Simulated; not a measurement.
# W4Hf2, PBE0: a self-consistent calculation at fixed positions

Program: an electronic-structure code (development build), plane waves with its own PAW datasets. The cell is strained, with displaced atoms. It was generated, and needn't be a real material.

## Input

Lengths are in Å, energies in eV and positions fractional. Keys for the starting density, mixing and convergence are left out.

```yaml
crystal:
  lattice:
    - [0.000987, 3.836596, 3.836385]
    - [3.828288, 0.006036, 3.831335]
    - [3.834562, 3.837821, -0.000237]
  atoms:
    - { symbol: W, position: [0.628265, 0.632974, 0.627506], spin: 1.0 }
    - { symbol: W, position: [0.13592, 0.63369, 0.620879], spin: 1.0 }
    - { symbol: W, position: [0.636023, 0.615155, 0.119934], spin: 1.0 }
    - { symbol: W, position: [0.616161, 0.124355, 0.630116], spin: 1.0 }
    - { symbol: Hf, position: [0.005223, 0.995684, 0.002552] }
    - { symbol: Hf, position: [0.263552, 0.241377, 0.251488] }
kpoints:
  mp_grid: { grid: [2, 2, 2], shift: [0, 0, 0] }
magnetization:
  spin_polarized: true
scf:
  occupations: { method: cold, width: 0.0122 }
hamiltonian:
  pseudopotentials: { kind: paw }
  xc: pbe0
basis:
  ecutwfc: 420
```

## Result

The hybrid ran on the mesh above. Its free energy and density were then corrected to a 4×4×4 mesh, by adding the change that a PBE run showed between the two meshes.

- Free energy: -72972.4544 eV per cell, -12162.0757 eV per atom (its zero depends on the PAW datasets)
- Valence electrons: 108
- k-points at the start of the run: 8
- Spin: collinear
- Total spin moment of the cell: about 0.0 μB

Electrons near each atom are the smooth valence density's integral over a sphere (radii in Å: W 1.40, Hf 1.40). The spheres may overlap, only waves up to 11 Å⁻¹ are summed, and the values aren't ionic charges. The spin moments are the program's own, from other spheres that don't overlap.

| Atom | Electrons | Spin moment, μB |
|---|---|---|
| W 1 | 12.59 | 0.12 |
| W 2 | 12.58 | 0.09 |
| W 3 | 12.59 | 0.09 |
| W 4 | 12.59 | 0.12 |
| Hf 5 | 23.82 | -0.04 |
| Hf 6 | 23.82 | -0.04 |

Long-wave Fourier components of the smooth valence density, as its integral over the cell times exp(-iG·r), in electrons:

| h k l | d, Å | Re | Im |
|---|---|---|---|
| 0 0 1 | 4.429 | 6.88 | -6.64 |
| 1 1 1 | 4.429 | 7.85 | 5.92 |
| 1 0 0 | 4.427 | 4.64 | -7.58 |
| 0 1 0 | 4.419 | 8.22 | -5.79 |
| 1 0 1 | 3.834 | 0.70 | 0.91 |
| 1 1 0 | 3.834 | -0.12 | 0.43 |
| 0 1 1 | 3.831 | -1.49 | -0.70 |
| 2 1 1 | 2.713 | 32.2 | -0.88 |
| 1 1 2 | 2.713 | 32.2 | -1.59 |
| 1 0 -1 | 2.712 | 32.2 | 0.31 |
| 0 1 -1 | 2.709 | 32.1 | 0.57 |
| 1 2 1 | 2.708 | 32.2 | 0.58 |
| 1 -1 0 | 2.708 | 32.0 | -4.06 |
| 2 1 2 | 2.314 | 18.0 | -23.2 |

This state isn't known to be the ground state.
